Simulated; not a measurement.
# Co2Re4, RPBE: a self-consistent calculation at fixed positions

Program: an electronic-structure code (development build), plane waves with its own PAW datasets. The cell is a known structure type with other elements put in, at an estimated volume. It was generated, and needn't be a real material.

## Input

Lengths are in Å, energies in eV and positions fractional. Keys for the starting density, mixing and convergence are left out.

```yaml
crystal:
  lattice:
    - [5.09079398, 0.0, 0.0]
    - [0.0, 5.09079398, 0.0]
    - [0.0, 0.0, 3.4449652]
  atoms:
    - { symbol: Co, position: [0.0, 0.0, 0.0] }
    - { symbol: Co, position: [0.5, 0.5, 0.5] }
    - { symbol: Re, position: [0.3052, 0.3052, 0.0] }
    - { symbol: Re, position: [0.1948, 0.8052, 0.5] }
    - { symbol: Re, position: [0.6948, 0.6948, 0.0] }
    - { symbol: Re, position: [0.8052, 0.1948, 0.5] }
kpoints:
  mp_grid: { grid: [4, 4, 5], shift: [0.5, 0.5, 0.5] }
magnetization:
  spin_polarized: false
scf:
  occupations: { method: fermi_dirac }
  lower_state_search: "off"
hamiltonian:
  pseudopotentials: { kind: paw }
  xc: rpbe
basis:
  ecutwfc: 420
```

## Result

- Free energy: -53775.3292 eV per cell, -8962.5549 eV per atom (its zero depends on the PAW datasets)
- Energy extrapolated to zero smearing: -53775.1908 eV per cell
- Valence electrons: 94
- k-points at the start of the run: 9
- Spin: not polarised

Electrons near each atom are the smooth valence density's integral over a sphere (radii in Å: Co 1.39, Re 1.40). The spheres may overlap, only waves up to 11 Å⁻¹ are summed, and the values aren't ionic charges.

| Atom | Electrons |
|---|---|
| Co 1 | 18.79 |
| Co 2 | 18.79 |
| Re 3 | 13.87 |
| Re 4 | 13.87 |
| Re 5 | 13.87 |
| Re 6 | 13.87 |

Long-wave Fourier components of the smooth valence density, as its integral over the cell times exp(-iG·r), in electrons:

| h k l | d, Å | Re | Im |
|---|---|---|---|
| 1 1 0 | 3.600 | 31.9 | 0.00 |
| 1 -1 0 | 3.600 | 31.9 | 0.00 |
| 0 1 1 | 2.853 | 14.0 | 0.00 |
| 0 1 -1 | 2.853 | 14.0 | 0.00 |
| 1 0 1 | 2.853 | 14.0 | 0.00 |
| 1 0 -1 | 2.853 | 14.0 | 0.00 |
| 0 2 0 | 2.545 | 2.52 | 0.00 |
| 2 0 0 | 2.545 | 2.52 | 0.00 |
| 1 1 1 | 2.489 | -22.9 | 0.00 |
| 1 1 -1 | 2.489 | -22.9 | 0.00 |
| 1 -1 1 | 2.489 | 22.9 | 0.00 |
| 1 -1 -1 | 2.489 | 22.9 | 0.00 |
| 1 2 0 | 2.277 | 13.7 | 0.00 |
| 1 -2 0 | 2.277 | -13.7 | 0.00 |

This state isn't known to be the ground state.
